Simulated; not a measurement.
# N2SbTh2, a composed functional: a self-consistent calculation at fixed positions

Program: an electronic-structure code (development build), plane waves with its own PAW datasets. The cell is disordered. It was generated, and needn't be a real material.

## Input

Lengths are in Å, energies in eV and positions fractional. Keys for the starting density, mixing and convergence are left out.

```yaml
crystal:
  lattice:
    - [4.422876, 1.173349, 0.701652]
    - [0.333766, 5.567484, 1.225363]
    - [-1.658827, -1.79834, 4.420726]
  atoms:
    - { symbol: "N", position: [0.816161, 0.954139, 0.387307] }
    - { symbol: "N", position: [0.273665, 0.125965, 0.307027] }
    - { symbol: Sb, position: [0.993716, 0.456748, 0.574204] }
    - { symbol: Th, position: [0.313147, 0.629234, 0.188409] }
    - { symbol: Th, position: [0.575277, 0.021889, 0.840623] }
kpoints:
  mp_grid: { grid: [4, 4, 4], shift: [0.0, 0.5, 0.0] }
magnetization:
  spin_polarized: false
scf:
  occupations: { method: fermi_dirac, width: 0.0528 }
  lower_state_search: "off"
hamiltonian:
  pseudopotentials: { kind: paw }
  xc: { exchange: r2scan, correlation: pbe }
basis:
  ecutwfc: 500
```

## Result

- Free energy: -33751.6113 eV per cell, -6750.3223 eV per atom (its zero depends on the PAW datasets)
- Energy extrapolated to zero smearing: -33751.5926 eV per cell
- Valence electrons: 49
- k-points at the start of the run: 32
- Spin: not polarised

Electrons near each atom are the smooth valence density's integral over a sphere (radii in Å: N 1.02, Sb 1.40, Th 1.40). The spheres may overlap, only waves up to 11 Å⁻¹ are summed, and the values aren't ionic charges.

| Atom | Electrons |
|---|---|
| N 1 | 4.50 |
| N 2 | 4.54 |
| Sb 3 | 13.18 |
| Th 4 | 8.47 |
| Th 5 | 8.42 |

Long-wave Fourier components of the smooth valence density, as its integral over the cell times exp(-iG·r), in electrons:

| h k l | d, Å | Re | Im |
|---|---|---|---|
| 0 1 0 | 5.354 | -2.08 | -0.52 |
| 0 0 1 | 4.840 | -8.86 | -2.23 |
| 1 0 0 | 4.246 | 4.14 | -2.85 |
| 1 1 0 | 3.963 | -12.4 | 3.92 |
| 0 1 -1 | 3.776 | 2.91 | 5.33 |
| 1 0 -1 | 3.628 | -5.49 | -4.42 |
| 1 1 -1 | 3.610 | 7.91 | 12.8 |
| 0 1 1 | 3.430 | 9.25 | 1.17 |
| 1 -1 0 | 2.923 | -8.96 | 6.23 |
| 1 0 1 | 2.883 | -16.0 | 0.14 |
| 1 1 1 | 2.712 | 7.91 | -4.30 |
| 0 2 0 | 2.677 | 12.1 | -0.99 |
| 1 2 0 | 2.657 | -1.57 | 11.2 |
| 1 -1 -1 | 2.627 | 3.01 | 6.52 |

This state isn't known to be the ground state.
